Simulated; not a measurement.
# Cu3O7SbBa2, LDA: a self-consistent calculation at fixed positions

Program: an electronic-structure code (development build), plane waves with its own PAW datasets. The cell is a known structure type with other elements put in, then strained and with its atoms displaced. It was generated, and needn't be a real material.

## Input

Lengths are in Å, energies in eV and positions fractional. Keys for the starting density, mixing and convergence are left out.

```yaml
crystal:
  lattice:
    - [3.902435, 0.051741, 0.088529]
    - [0.052493, 4.019749, -0.094042]
    - [0.269817, -0.282511, 12.141148]
  atoms:
    - { symbol: Cu, position: [0.996423, 0.986546, 0.000527] }
    - { symbol: O, position: [0.011175, 0.500782, 0.001466] }
    - { symbol: Sb, position: [0.508445, 0.497305, 0.499107] }
    - { symbol: O, position: [0.492017, 0.988367, 0.359942] }
    - { symbol: O, position: [0.500234, 0.000242, 0.632907] }
    - { symbol: O, position: [0.004167, 0.500704, 0.357784] }
    - { symbol: O, position: [0.989076, 0.507412, 0.639807] }
    - { symbol: Cu, position: [0.011785, 0.986384, 0.349377] }
    - { symbol: Cu, position: [0.010018, 0.997575, 0.647318] }
    - { symbol: O, position: [0.003062, 0.994186, 0.163821] }
    - { symbol: O, position: [0.99861, 0.007362, 0.832247] }
    - { symbol: Ba, position: [0.50301, 0.512596, 0.180276] }
    - { symbol: Ba, position: [0.507833, 0.497028, 0.81852] }
kpoints:
  mp_grid: { grid: [5, 5, 2], shift: [0.0, 0.0, 0.5] }
magnetization:
  spin_polarized: false
scf:
  occupations: { method: fermi_dirac }
  lower_state_search: "off"
hamiltonian:
  pseudopotentials: { kind: paw }
  xc: lda
basis:
  ecutwfc: 420
```

## Result

- Free energy: -41447.5786 eV per cell, -3188.2753 eV per atom (its zero depends on the PAW datasets)
- Energy extrapolated to zero smearing: -41447.4838 eV per cell
- Valence electrons: 134
- k-points at the start of the run: 25
- Spin: not polarised

Electrons near each atom are the smooth valence density's integral over a sphere (radii in Å: Cu 1.40, O 0.95, Sb 1.40, Ba 1.40). The spheres may overlap, only waves up to 11 Å⁻¹ are summed, and the values aren't ionic charges.

| Atom | Electrons |
|---|---|
| Cu 1 | 18.73 |
| O 2 | 5.52 |
| Sb 3 | 12.62 |
| O 4 | 5.55 |
| O 5 | 5.55 |
| O 6 | 5.53 |
| O 7 | 5.53 |
| Cu 8 | 18.97 |
| Cu 9 | 18.94 |
| O 10 | 5.52 |
| O 11 | 5.52 |
| Ba 12 | 7.37 |
| Ba 13 | 7.36 |

Long-wave Fourier components of the smooth valence density, as its integral over the cell times exp(-iG·r), in electrons:

| h k l | d, Å | Re | Im |
|---|---|---|---|
| 0 0 1 | 12.122 | -13.3 | -0.56 |
| 0 0 2 | 6.061 | 6.36 | -0.61 |
| 0 0 3 | 4.040 | 37.9 | 0.75 |
| 0 1 0 | 4.015 | 31.9 | 3.71 |
| 1 0 0 | 3.898 | 42.4 | -1.37 |
| 0 1 -1 | 3.867 | 1.15 | 0.46 |
| 1 0 1 | 3.762 | 12.7 | 0.80 |
| 0 1 1 | 3.759 | 4.82 | 0.17 |
| 1 0 -1 | 3.663 | 14.5 | 0.93 |
| 0 1 -2 | 3.423 | -6.54 | 0.91 |
| 1 0 2 | 3.349 | 2.19 | 0.44 |
| 0 1 2 | 3.276 | -7.49 | -0.06 |
| 1 0 -2 | 3.212 | 0.81 | 1.46 |
| 0 0 4 | 3.030 | -18.8 | -2.42 |

This state isn't known to be the ground state.
